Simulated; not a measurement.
# N4HgP2, r2SCAN: a self-consistent calculation at fixed positions

Program: an electronic-structure code (development build), plane waves with its own PAW datasets. The cell is a known structure type with other elements put in, at an estimated volume. It was generated, and needn't be a real material.

## Input

Lengths are in Å, energies in eV and positions fractional. Keys for the starting density, mixing and convergence are left out.

```yaml
crystal:
  lattice:
    - [2.176562, 3.769917, 0.0]
    - [-2.176562, 3.769917, 0.0]
    - [0.0, -2.513275, 6.902616]
  atoms:
    - { symbol: "N", position: [0.3891, 0.3891, 0.1673] }
    - { symbol: "N", position: [0.6109, 0.6109, 0.8327] }
    - { symbol: Hg, position: [0.0, 0.0, 0.0] }
    - { symbol: P, position: [0.0883, 0.0883, 0.2649] }
    - { symbol: P, position: [0.9117, 0.9117, 0.7351] }
    - { symbol: "N", position: [0.208, 0.208, 0.624] }
    - { symbol: "N", position: [0.792, 0.792, 0.376] }
kpoints:
  mp_grid: { grid: [5, 5, 3], shift: [0.0, 0.0, 0.0] }
magnetization:
  spin_polarized: false
scf:
  occupations: { method: fermi_dirac }
  lower_state_search: "off"
hamiltonian:
  pseudopotentials: { kind: paw }
  xc: r2scan
basis:
  ecutwfc: 500
```

## Result

- Free energy: -16855.9202 eV per cell, -2407.9886 eV per atom (its zero depends on the PAW datasets)
- Energy extrapolated to zero smearing: -16855.7900 eV per cell
- Valence electrons: 50
- k-points at the start of the run: 24
- Spin: not polarised

Electrons near each atom are the smooth valence density's integral over a sphere (radii in Å: N 1.02, Hg 1.40, P 1.39). The spheres may overlap, only waves up to 11 Å⁻¹ are summed, and the values aren't ionic charges.

| Atom | Electrons |
|---|---|
| N 1 | 4.24 |
| N 2 | 4.24 |
| Hg 3 | 19.79 |
| P 4 | 5.61 |
| P 5 | 5.61 |
| N 6 | 4.17 |
| N 7 | 4.17 |

Long-wave Fourier components of the smooth valence density, as the integral over the cell of the density times exp(-iG·r), in electrons:

| h k l | d, Å | Re | Im |
|---|---|---|---|
| 0 0 1 | 6.903 | 15.2 | 0.00 |
| 1 1 -1 | 3.709 | 14.5 | 0.00 |
| 0 1 0 | 3.709 | 14.5 | 0.00 |
| 1 0 0 | 3.709 | 14.5 | 0.00 |
| 1 1 0 | 3.542 | 11.0 | 0.00 |
| 0 1 -1 | 3.542 | 11.0 | 0.00 |
| 1 0 -1 | 3.542 | 11.0 | 0.00 |
| 0 0 2 | 3.451 | 6.08 | 0.00 |
| 1 1 -2 | 3.047 | 7.69 | 0.00 |
| 0 1 1 | 3.047 | 7.69 | 0.00 |
| 1 0 1 | 3.047 | 7.69 | 0.00 |
| 0 1 -2 | 2.788 | 20.7 | 0.00 |
| 1 1 1 | 2.788 | 20.7 | 0.00 |
| 1 0 -2 | 2.788 | 20.7 | 0.00 |

This state isn't known to be the ground state.
